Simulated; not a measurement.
# HgSc3, r2SCAN: a self-consistent calculation at fixed positions

Program: an electronic-structure code (development build), plane waves with its own PAW datasets. The cell is a known structure type with other elements put in, then strained and with its atoms displaced. It was generated, and needn't be a real material.

## Input

Lengths are in Å, energies in eV and positions fractional. Keys for the starting density, mixing and convergence are left out.

```yaml
crystal:
  lattice:
    - [4.238047, -0.181883, -0.076929]
    - [-0.181883, 4.12698, -0.02152]
    - [-0.076929, -0.02152, 4.247483]
  atoms:
    - { symbol: Hg, position: [0.964624, 0.985208, 0.039198] }
    - { symbol: Sc, position: [0.977847, 0.463948, 0.449009] }
    - { symbol: Sc, position: [0.529992, 0.012684, 0.531152] }
    - { symbol: Sc, position: [0.506687, 0.517022, 0.96504] }
kpoints:
  mp_grid: { grid: [4, 5, 4], shift: [0.5, 0.0, 0.5] }
magnetization:
  spin_polarized: false
scf:
  occupations: { method: gaussian, width: 0.2963 }
  lower_state_search: "off"
hamiltonian:
  pseudopotentials: { kind: paw }
  xc: r2scan
basis:
  ecutwfc: 500
```

## Result

- Free energy: -20248.9933 eV per cell, -5062.2483 eV per atom (its zero depends on the PAW datasets)
- Energy extrapolated to zero smearing: -20248.9001 eV per cell
- Valence electrons: 53
- k-points at the start of the run: 40
- Spin: not polarised

Electrons near each atom are the smooth valence density's integral over a sphere (radii in Å: Hg 1.40, Sc 1.40). The spheres may overlap, only waves up to 11 Å⁻¹ are summed, and the values aren't ionic charges.

| Atom | Electrons |
|---|---|
| Hg 1 | 19.04 |
| Sc 2 | 9.83 |
| Sc 3 | 9.81 |
| Sc 4 | 9.79 |

Long-wave Fourier components of the smooth valence density, as its integral over the cell times exp(-iG·r), in electrons:

| h k l | d, Å | Re | Im |
|---|---|---|---|
| 0 0 1 | 4.245 | 7.42 | -3.04 |
| 1 0 0 | 4.224 | 7.24 | 6.43 |
| 0 1 0 | 4.115 | 7.60 | -0.14 |
| 1 -1 0 | 3.085 | 6.31 | 3.30 |
| 1 0 -1 | 3.051 | 5.31 | 8.56 |
| 0 1 -1 | 2.974 | 5.83 | 4.86 |
| 1 0 1 | 2.940 | 6.39 | -6.42 |
| 0 1 1 | 2.936 | 5.31 | 2.29 |
| 1 1 0 | 2.827 | 5.85 | 2.24 |
| 1 -1 -1 | 2.517 | 25.2 | 1.40 |
| 1 -1 1 | 2.475 | 25.3 | -0.09 |
| 1 1 -1 | 2.390 | 23.1 | 3.27 |
| 1 1 1 | 2.317 | 22.4 | 1.93 |
| 0 0 2 | 2.123 | 19.0 | -1.13 |

This state isn't known to be the ground state.
